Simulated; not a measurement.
# Tl3Pt3, PBE: a self-consistent calculation at fixed positions

Program: an electronic-structure code (development build), plane waves with its own PAW datasets. The cell is strained, with displaced atoms. It was generated, and needn't be a real material.

## Input

Lengths are in Å, energies in eV and positions fractional. Keys for the starting density, mixing and convergence are left out.

```yaml
crystal:
  lattice:
    - [2.848341, 4.891777, 0.057173]
    - [-2.826665, 4.879262, -0.059699]
    - [0.096729, -0.001207, 4.725014]
  atoms:
    - { symbol: Tl, position: [0.493494, 0.494742, 0.996152] }
    - { symbol: Tl, position: [0.494523, 0.988033, 0.992115] }
    - { symbol: Tl, position: [0.023527, 0.494798, 0.987379] }
    - { symbol: Pt, position: [0.985142, 0.013775, 0.000918] }
    - { symbol: Pt, position: [0.348607, 0.314752, 0.515024] }
    - { symbol: Pt, position: [0.665699, 0.64717, 0.527416] }
kpoints:
  mp_grid: { grid: [4, 4, 4], shift: [0.0, 0.5, 0.5] }
magnetization:
  spin_polarized: false
scf:
  occupations: { method: fermi_dirac }
  lower_state_search: "off"
hamiltonian:
  pseudopotentials: { kind: paw }
  xc: pbe
basis:
  ecutwfc: 420
```

## Result

- Free energy: -71896.8455 eV per cell, -11982.8076 eV per atom (its zero depends on the PAW datasets)
- Energy extrapolated to zero smearing: -71896.7807 eV per cell
- Valence electrons: 93
- k-points at the start of the run: 32
- Spin: not polarised

Electrons near each atom are the smooth valence density's integral over a sphere (radii in Å: Tl 1.40, Pt 1.40). The spheres may overlap, only waves up to 11 Å⁻¹ are summed, and the values aren't ionic charges.

| Atom | Electrons |
|---|---|
| Tl 1 | 11.58 |
| Tl 2 | 11.55 |
| Tl 3 | 11.55 |
| Pt 4 | 16.88 |
| Pt 5 | 16.87 |
| Pt 6 | 16.84 |

Long-wave Fourier components of the smooth valence density, as its integral over the cell times exp(-iG·r), in electrons:

| h k l | d, Å | Re | Im |
|---|---|---|---|
| 1 0 0 | 4.915 | -11.3 | -0.12 |
| 0 1 0 | 4.896 | -9.89 | -2.95 |
| 1 1 0 | 4.886 | -8.31 | -0.10 |
| 0 0 1 | 4.722 | 14.8 | 5.30 |
| 1 0 1 | 3.467 | 16.6 | -2.88 |
| 0 1 -1 | 3.461 | 17.0 | 2.81 |
| 1 1 -1 | 3.396 | 14.3 | 3.67 |
| 1 1 1 | 3.394 | 16.1 | -0.89 |
| 1 0 -1 | 3.347 | 17.7 | 0.69 |
| 0 1 1 | 3.340 | 15.3 | -1.63 |
| 1 -1 0 | 2.836 | 24.1 | 0.00 |
| 2 1 0 | 2.830 | 24.4 | 3.52 |
| 1 2 0 | 2.819 | 24.0 | 0.71 |
| 1 -1 1 | 2.476 | -13.5 | 7.42 |

This state isn't known to be the ground state.
